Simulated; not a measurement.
# Sn2NdNi2, a composed functional: a self-consistent calculation at fixed positions

Program: an electronic-structure code (development build), plane waves with its own PAW datasets. The cell is strained, with displaced atoms. It was generated, and needn't be a real material.

## Input

Lengths are in Å, energies in eV and positions fractional. Keys for the starting density, mixing and convergence are left out.

```yaml
crystal:
  lattice:
    - [0.016901, 4.434402, -0.009194]
    - [4.371099, 0.016901, -0.001594]
    - [2.195829, 2.236197, -5.023727]
  atoms:
    - { symbol: Sn, position: [0.353232, 0.404599, 0.233799] }
    - { symbol: Sn, position: [0.649412, 0.608778, 0.758005] }
    - { symbol: Nd, position: [0.977481, 0.007519, 0.019407] }
    - { symbol: Ni, position: [0.765368, 0.239905, 0.47561] }
    - { symbol: Ni, position: [0.261195, 0.761853, 0.484281] }
kpoints:
  mp_grid: { grid: [5, 5, 4], shift: [0.5, 0.5, 0.0] }
magnetization:
  spin_polarized: false
scf:
  occupations: { method: fermi_dirac, width: 0.0283 }
  lower_state_search: "off"
hamiltonian:
  pseudopotentials: { kind: paw }
  xc: { exchange: { pbe: 0.69, b88: 0.31 }, correlation: pbe }
basis:
  ecutwfc: 420
```

## Result

- Free energy: -31083.7942 eV per cell, -6216.7588 eV per atom (its zero depends on the PAW datasets)
- Energy extrapolated to zero smearing: -31083.7561 eV per cell
- Valence electrons: 78
- k-points at the start of the run: 51
- Spin: not polarised

Electrons near each atom are the smooth valence density's integral over a sphere (radii in Å: Sn 1.40, Nd 1.40, Ni 1.38). The spheres may overlap, only waves up to 11 Å⁻¹ are summed, and the values aren't ionic charges.

| Atom | Electrons |
|---|---|
| Sn 1 | 12.73 |
| Sn 2 | 12.65 |
| Nd 3 | 11.52 |
| Ni 4 | 17.69 |
| Ni 5 | 17.68 |

Long-wave Fourier components of the smooth valence density, as its integral over the cell times exp(-iG·r), in electrons:

| h k l | d, Å | Re | Im |
|---|---|---|---|
| 0 0 1 | 5.018 | -20.2 | -5.30 |
| 1 0 1 | 4.062 | -7.83 | -0.10 |
| 1 0 0 | 4.050 | -2.91 | 1.33 |
| 0 1 1 | 4.008 | -7.49 | -1.64 |
| 0 1 0 | 4.006 | -5.23 | 0.25 |
| 1 1 1 | 3.125 | -4.06 | -1.64 |
| 1 -1 0 | 3.101 | -4.86 | 3.99 |
| 1 0 2 | 2.676 | 11.3 | -0.45 |
| 1 0 -1 | 2.665 | 15.3 | 1.30 |
| 0 1 2 | 2.658 | 18.5 | -0.72 |
| 1 1 2 | 2.657 | 32.7 | 3.33 |
| 0 1 -1 | 2.656 | 12.2 | 0.02 |
| 1 1 0 | 2.649 | 30.8 | -1.75 |
| 1 -1 1 | 2.641 | 36.0 | 1.88 |

This state isn't known to be the ground state.
